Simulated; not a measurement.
# Pd7H7, PBE: a self-consistent calculation at fixed positions

Program: an electronic-structure code (development build), plane waves with its own PAW datasets. The cell is a slab in vacuum. It was generated, and needn't be a real material.

## Input

Lengths are in Å, energies in eV and positions fractional. Keys for the starting density, mixing and convergence are left out.

```yaml
crystal:
  lattice:
    - [2.821917, 0.0, 0.0]
    - [-1.385249, 2.444134, 0.0]
    - [0.0, 0.0, 27.378366]
  atoms:
    - { symbol: Pd, position: [0.236461, 0.767583, 0.069685] }
    - { symbol: Pd, position: [0.596365, 0.430154, 0.148916] }
    - { symbol: Pd, position: [0.815032, 0.050286, 0.230463] }
    - { symbol: Pd, position: [0.171875, 0.714518, 0.308526] }
    - { symbol: Pd, position: [0.549326, 0.353936, 0.384903] }
    - { symbol: Pd, position: [0.962882, 0.14717, 0.472727] }
    - { symbol: Pd, position: [0.380386, 0.769599, 0.561559] }
    - { symbol: H, position: [0.578403, 0.529769, 0.022691] }
    - { symbol: H, position: [0.954136, 0.162312, 0.095953] }
    - { symbol: H, position: [0.277944, 0.772439, 0.183493] }
    - { symbol: H, position: [0.587962, 0.332187, 0.262239] }
    - { symbol: H, position: [0.950527, 0.038624, 0.350639] }
    - { symbol: H, position: [0.303364, 0.761658, 0.436793] }
    - { symbol: H, position: [0.658972, 0.465055, 0.506066] }
kpoints:
  mp_grid: { grid: [7, 7, 1], shift: [0.5, 0.5, 0.0] }
magnetization:
  spin_polarized: false
scf:
  occupations: { method: fermi_dirac }
  lower_state_search: "off"
hamiltonian:
  pseudopotentials: { kind: paw }
  xc: pbe
basis:
  ecutwfc: 420
```

## Result

- Free energy: -48918.7213 eV per cell, -3494.1944 eV per atom (its zero depends on the PAW datasets)
- Energy extrapolated to zero smearing: -48918.6559 eV per cell
- Valence electrons: 133
- k-points at the start of the run: 25
- Spin: not polarised

Electrons near each atom are the smooth valence density's integral over a sphere (radii in Å: Pd 1.40, H 0.66). The spheres may overlap, only waves up to 11 Å⁻¹ are summed, and the values aren't ionic charges.

| Atom | Electrons |
|---|---|
| Pd 1 | 17.66 |
| Pd 2 | 17.69 |
| Pd 3 | 17.87 |
| Pd 4 | 17.76 |
| Pd 5 | 17.69 |
| Pd 6 | 17.67 |
| Pd 7 | 17.19 |
| H 8 | 0.55 |
| H 9 | 0.73 |
| H 10 | 0.68 |
| H 11 | 0.78 |
| H 12 | 0.72 |
| H 13 | 0.65 |
| H 14 | 0.65 |

Long-wave Fourier components of the smooth valence density, as the integral over the cell of the density times exp(-iG·r), in electrons:

| h k l | d, Å | Re | Im |
|---|---|---|---|
| 0 0 1 | 27.378 | -25.4 | -68.3 |
| 0 0 2 | 13.689 | 8.31 | -11.9 |
| 0 0 3 | 9.126 | -15.2 | -6.48 |
| 0 0 4 | 6.845 | -2.19 | -17.7 |
| 0 0 5 | 5.476 | -6.69 | 3.44 |
| 0 0 6 | 4.563 | -10.6 | -8.53 |
| 0 0 7 | 3.911 | -1.10 | -1.68 |
| 0 0 8 | 3.422 | -11.3 | 6.36 |
| 0 0 9 | 3.042 | -2.55 | -13.6 |
| 0 0 10 | 2.738 | -11.9 | 20.2 |
| 0 0 11 | 2.489 | -12.7 | -13.8 |
| 1 0 0 | 2.455 | -6.04 | -4.90 |
| 1 0 1 | 2.445 | 5.01 | 0.29 |
| 1 0 -1 | 2.445 | -6.68 | 0.65 |

This state isn't known to be the ground state.
